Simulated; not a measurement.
# Tm2N2, r2SCAN +U with spin-orbit coupling: a self-consistent calculation at fixed positions

Program: an electronic-structure code (development build), plane waves with its own PAW datasets. The cell matches entry 9008751 of the Crystallography Open Database, at 1.021 times its volume per atom.

## Input

Lengths are in Å, energies in eV and positions fractional. Keys for the starting density, mixing and convergence are left out.

```yaml
crystal:
  lattice:
    - [2.421247, 2.421247, 4.842494]
    - [-2.421247, 2.421247, 0.0]
    - [2.421247, 2.421247, 0.0]
  atoms:
    - { symbol: Tm, position: [0.0, 0.0, 0.0], spin: 2, spin_axis: [0.70711, 0.70711, 0.0] }
    - { symbol: Tm, position: [0.5, 0.5, 0.0], spin: -2, spin_axis: [0.70711, 0.70711, 0.0] }
    - { symbol: "N", position: [0.0, 0.5, 0.5] }
    - { symbol: "N", position: [0.5, 0.0, 0.5] }
kpoints:
  mp_grid: { grid: [4, 5, 6], shift: [0.0, 0.0, 0.5] }
magnetization:
  noncollinear: true
  spin_orbit: true
scf:
  occupations: { method: fermi_dirac }
hamiltonian:
  pseudopotentials: { kind: paw_fr }
  xc: r2scan
  hubbard:
    projectors: all-electron-ortho-atomic
    sites: [{ species: Tm, l: f, u_eff: 2.6 }]
basis:
  ecutwfc: 500
```

## Result

- Free energy: -26576.8162 eV per cell, -6644.2040 eV per atom (its zero depends on the PAW datasets)
- Energy extrapolated to zero smearing: -26576.8159 eV per cell
- Valence electrons: 56
- k-points at the start of the run: 36
- Spin: spinor wavefunctions
- Total spin moment of the cell: about (0.0, 0.0, 0.0) μB

Electrons near each atom are the smooth valence density's integral over a sphere (radii in Å: Tm 1.40, N 1.02). The spheres may overlap, only waves up to 11 Å⁻¹ are summed, and the values aren't ionic charges. The spin moments are the program's own, under a smooth weight round each atom that overlaps its neighbours', so an atom can show some of a neighbour's spin and they needn't add up to the total.

| Atom | Electrons | Spin moment (x, y, z), μB |
|---|---|---|
| Tm 1 | 20.79 | 1.32, 1.32, 0.00 |
| Tm 2 | 20.79 | -1.32, -1.32, 0.00 |
| N 3 | 4.88 | 0.01, 0.01, 0.00 |
| N 4 | 4.88 | -0.01, -0.01, 0.00 |

Eigenvalues of the Hubbard occupation matrices (spin and orbital together):

- Tm 1 4f: 0.02 0.03 1.00 1.00 1.00 1.00 1.00 1.00 1.00 1.00 1.00 1.00 1.00 1.00
- Tm 2 4f: 0.02 0.03 1.00 1.00 1.00 1.00 1.00 1.00 1.00 1.00 1.00 1.00 1.00 1.00

Long-wave Fourier components of the smooth valence density, as its integral over the cell times exp(-iG·r), in electrons:

| h k l | d, Å | Re | Im |
|---|---|---|---|
| 0 0 1 | 2.796 | 23.3 | 0.00 |
| 2 0 1 | 2.796 | 23.3 | 0.00 |
| 1 1 0 | 2.796 | 23.3 | 0.00 |
| 1 -1 0 | 2.796 | 23.3 | 0.00 |
| 1 1 1 | 2.421 | 32.8 | 0.00 |
| 1 -1 1 | 2.421 | 32.8 | 0.00 |
| 2 0 0 | 2.421 | 32.7 | 0.00 |
| 2 0 2 | 1.712 | 22.1 | 0.00 |
| 0 2 0 | 1.712 | 22.1 | 0.00 |
| 1 1 -1 | 1.712 | 22.1 | 0.00 |
| 1 -1 -1 | 1.712 | 22.1 | 0.00 |
| 3 1 1 | 1.712 | 22.1 | 0.00 |
| 3 -1 1 | 1.712 | 22.1 | 0.00 |
| 0 2 1 | 1.460 | 13.7 | 0.00 |

This state isn't known to be the ground state. An open f shell has many self-consistent states, and a run often ends in a higher one.
